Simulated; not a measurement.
# GeScPt, r2SCAN: a self-consistent calculation at fixed positions

Program: an electronic-structure code (development build), plane waves with its own PAW datasets. The cell is a known structure type with other elements put in, at an estimated volume. It was generated, and needn't be a real material.

## Input

Lengths are in Å, energies in eV and positions fractional. Keys for the starting density, mixing and convergence are left out.

```yaml
crystal:
  lattice:
    - [0.0, 2.998044, 2.998044]
    - [2.998044, 0.0, 2.998044]
    - [2.998044, 2.998044, 0.0]
  atoms:
    - { symbol: Ge, position: [0.5, 0.5, 0.5] }
    - { symbol: Sc, position: [0.0, 0.0, 0.0] }
    - { symbol: Pt, position: [0.25, 0.25, 0.25] }
kpoints:
  mp_grid: { grid: [5, 5, 5], shift: [0.0, 0.0, 0.0] }
magnetization:
  spin_polarized: false
scf:
  occupations: { method: fermi_dirac, width: 0.0349 }
  lower_state_search: "off"
hamiltonian:
  pseudopotentials: { kind: paw }
  xc: r2scan
basis:
  ecutwfc: 500
```

## Result

- Free energy: -18983.3239 eV per cell, -6327.7746 eV per atom (its zero depends on the PAW datasets)
- Energy extrapolated to zero smearing: -18983.3204 eV per cell
- Valence electrons: 43
- k-points at the start of the run: 10
- Spin: not polarised

Electrons near each atom are the smooth valence density's integral over a sphere (radii in Å: Ge 1.40, Sc 1.40, Pt 1.40). The spheres may overlap, only waves up to 11 Å⁻¹ are summed, and the values aren't ionic charges.

| Atom | Electrons |
|---|---|
| Ge 1 | 13.24 |
| Sc 2 | 9.81 |
| Pt 3 | 17.45 |

Long-wave Fourier components of the smooth valence density, as the integral over the cell of the density times exp(-iG·r), in electrons:

| h k l | d, Å | Re | Im |
|---|---|---|---|
| 0 0 1 | 3.462 | -3.39 | -12.3 |
| 0 1 0 | 3.462 | -3.39 | -12.3 |
| 1 0 0 | 3.462 | -3.39 | -12.3 |
| 1 1 1 | 3.462 | -3.39 | 12.3 |
| 0 1 1 | 2.998 | 5.09 | 0.00 |
| 1 0 1 | 2.998 | 5.09 | 0.00 |
| 1 1 0 | 2.998 | 5.09 | 0.00 |
| 1 2 1 | 2.120 | 19.0 | 0.00 |
| 2 1 1 | 2.120 | 19.0 | 0.00 |
| 0 1 -1 | 2.120 | 19.0 | 0.00 |
| 1 0 -1 | 2.120 | 19.0 | 0.00 |
| 1 1 2 | 2.120 | 19.0 | 0.00 |
| 1 -1 0 | 2.120 | 19.0 | 0.00 |
| 0 1 2 | 1.808 | -3.19 | 5.14 |

This state isn't known to be the ground state.
